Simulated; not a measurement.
# In3Hg2, PBEsol: a self-consistent calculation at fixed positions

Program: an electronic-structure code (development build), plane waves with its own PAW datasets. The cell is a crystal's, with a point defect. It was generated, and needn't be a real material.

## Input

Lengths are in Å, energies in eV and positions fractional. Keys for the starting density, mixing and convergence are left out.

```yaml
crystal:
  lattice:
    - [5.30449, 0.115175, 0.174856]
    - [-2.5525, 4.590023, -0.06204]
    - [0.208831, 0.035012, 6.323655]
  atoms:
    - { symbol: In, position: [0.066485, 0.032885, 0.963468] }
    - { symbol: In, position: [0.006214, 0.975491, 0.448847] }
    - { symbol: In, position: [0.705685, 0.374616, 0.296909] }
    - { symbol: Hg, position: [0.317725, 0.638057, 0.258587] }
    - { symbol: Hg, position: [0.609671, 0.283358, 0.765974] }
kpoints:
  mp_grid: { grid: [4, 4, 3], shift: [0.5, 0.5, 0.0] }
magnetization:
  spin_polarized: false
scf:
  occupations: { method: fermi_dirac, width: 0.0246 }
  lower_state_search: "off"
hamiltonian:
  pseudopotentials: { kind: paw }
  xc: pbesol
basis:
  ecutwfc: 420
```

## Result

- Free energy: -43911.2277 eV per cell, -8782.2455 eV per atom (its zero depends on the PAW datasets)
- Energy extrapolated to zero smearing: -43911.2239 eV per cell
- Valence electrons: 79
- k-points at the start of the run: 24
- Spin: not polarised

Electrons near each atom are the smooth valence density's integral over a sphere (radii in Å: In 1.40, Hg 1.40). The spheres may overlap, only waves up to 11 Å⁻¹ are summed, and the values aren't ionic charges.

| Atom | Electrons |
|---|---|
| In 1 | 11.34 |
| In 2 | 11.36 |
| In 3 | 11.40 |
| Hg 4 | 18.55 |
| Hg 5 | 18.53 |

Long-wave Fourier components of the smooth valence density, as its integral over the cell times exp(-iG·r), in electrons:

| h k l | d, Å | Re | Im |
|---|---|---|---|
| 0 0 1 | 6.313 | -2.17 | -11.8 |
| 1 0 0 | 4.685 | -2.80 | 0.76 |
| 0 1 0 | 4.644 | -1.22 | -11.1 |
| 1 -1 0 | 4.516 | 0.29 | -12.3 |
| 1 0 1 | 3.880 | -14.5 | -8.00 |
| 1 -1 1 | 3.766 | 19.7 | 2.98 |
| 0 1 1 | 3.757 | 22.4 | 8.36 |
| 0 1 -1 | 3.725 | -17.9 | -14.8 |
| 1 0 -1 | 3.654 | 12.8 | -0.17 |
| 1 -1 -1 | 3.587 | -17.0 | -2.77 |
| 0 0 2 | 3.157 | -18.9 | 16.5 |
| 1 1 0 | 2.724 | 38.3 | 3.74 |
| 1 0 2 | 2.697 | 23.2 | -1.35 |
| 1 -1 2 | 2.652 | 29.1 | 5.70 |

This state isn't known to be the ground state.
